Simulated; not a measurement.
# Ba2Zn2Sb2F2, a composed functional: a self-consistent calculation at fixed positions

Program: an electronic-structure code (development build), plane waves with its own PAW datasets. The cell is a known structure type with other elements put in, at an estimated volume. It was generated, and needn't be a real material.

## Input

Lengths are in Å, energies in eV and positions fractional. Keys for the starting density, mixing and convergence are left out.

```yaml
crystal:
  lattice:
    - [4.450182, 0.0, 0.0]
    - [0.0, 4.450182, 0.0]
    - [0.0, 0.0, 9.465577]
  atoms:
    - { symbol: Ba, position: [0.25, 0.25, 0.35865] }
    - { symbol: Ba, position: [0.75, 0.75, 0.64135] }
    - { symbol: Zn, position: [0.25, 0.75, 0.0] }
    - { symbol: Zn, position: [0.75, 0.25, 0.0] }
    - { symbol: Sb, position: [0.25, 0.25, 0.81486] }
    - { symbol: Sb, position: [0.75, 0.75, 0.18514] }
    - { symbol: F, position: [0.25, 0.75, 0.5] }
    - { symbol: F, position: [0.75, 0.25, 0.5] }
kpoints:
  mp_grid: { grid: [4, 4, 2], shift: [0.0, 0.0, 0.0] }
magnetization:
  spin_polarized: false
scf:
  occupations: { method: fermi_dirac, width: 0.0363 }
  lower_state_search: "off"
hamiltonian:
  pseudopotentials: { kind: paw }
  xc: { exchange: r2scan, correlation: pbe }
basis:
  ecutwfc: 500
```

## Result

- Free energy: -33204.9208 eV per cell, -4150.6151 eV per atom (its zero depends on the PAW datasets)
- Energy extrapolated to zero smearing: -33204.9194 eV per cell
- Valence electrons: 88
- k-points at the start of the run: 12
- Spin: not polarised

Electrons near each atom are the smooth valence density's integral over a sphere (radii in Å: Ba 1.40, Zn 1.40, Sb 1.40, F 0.96). The spheres may overlap, only waves up to 11 Å⁻¹ are summed, and the values aren't ionic charges.

| Atom | Electrons |
|---|---|
| Ba 1 | 7.38 |
| Ba 2 | 7.38 |
| Zn 3 | 11.05 |
| Zn 4 | 11.05 |
| Sb 5 | 13.20 |
| Sb 6 | 13.20 |
| F 7 | 6.77 |
| F 8 | 6.77 |

Long-wave Fourier components of the smooth valence density, as its integral over the cell times exp(-iG·r), in electrons:

| h k l | d, Å | Re | Im |
|---|---|---|---|
| 0 0 1 | 9.466 | 9.37 | 0.00 |
| 0 0 2 | 4.733 | 14.3 | 0.00 |
| 0 1 1 | 4.027 | 12.1 | 0.00 |
| 0 1 -1 | 4.027 | -12.1 | 0.00 |
| 1 0 1 | 4.027 | 12.1 | 0.00 |
| 1 0 -1 | 4.027 | -12.1 | 0.00 |
| 0 1 2 | 3.242 | 21.5 | 0.00 |
| 0 1 -2 | 3.242 | -21.5 | 0.00 |
| 1 0 2 | 3.242 | 21.5 | 0.00 |
| 1 0 -2 | 3.242 | -21.5 | 0.00 |
| 0 0 3 | 3.155 | -4.89 | 0.00 |
| 1 1 0 | 3.147 | 2.71 | 0.00 |
| 1 -1 0 | 3.147 | -2.71 | 0.00 |
| 1 1 1 | 2.986 | 3.00 | 0.00 |

This state isn't known to be the ground state.
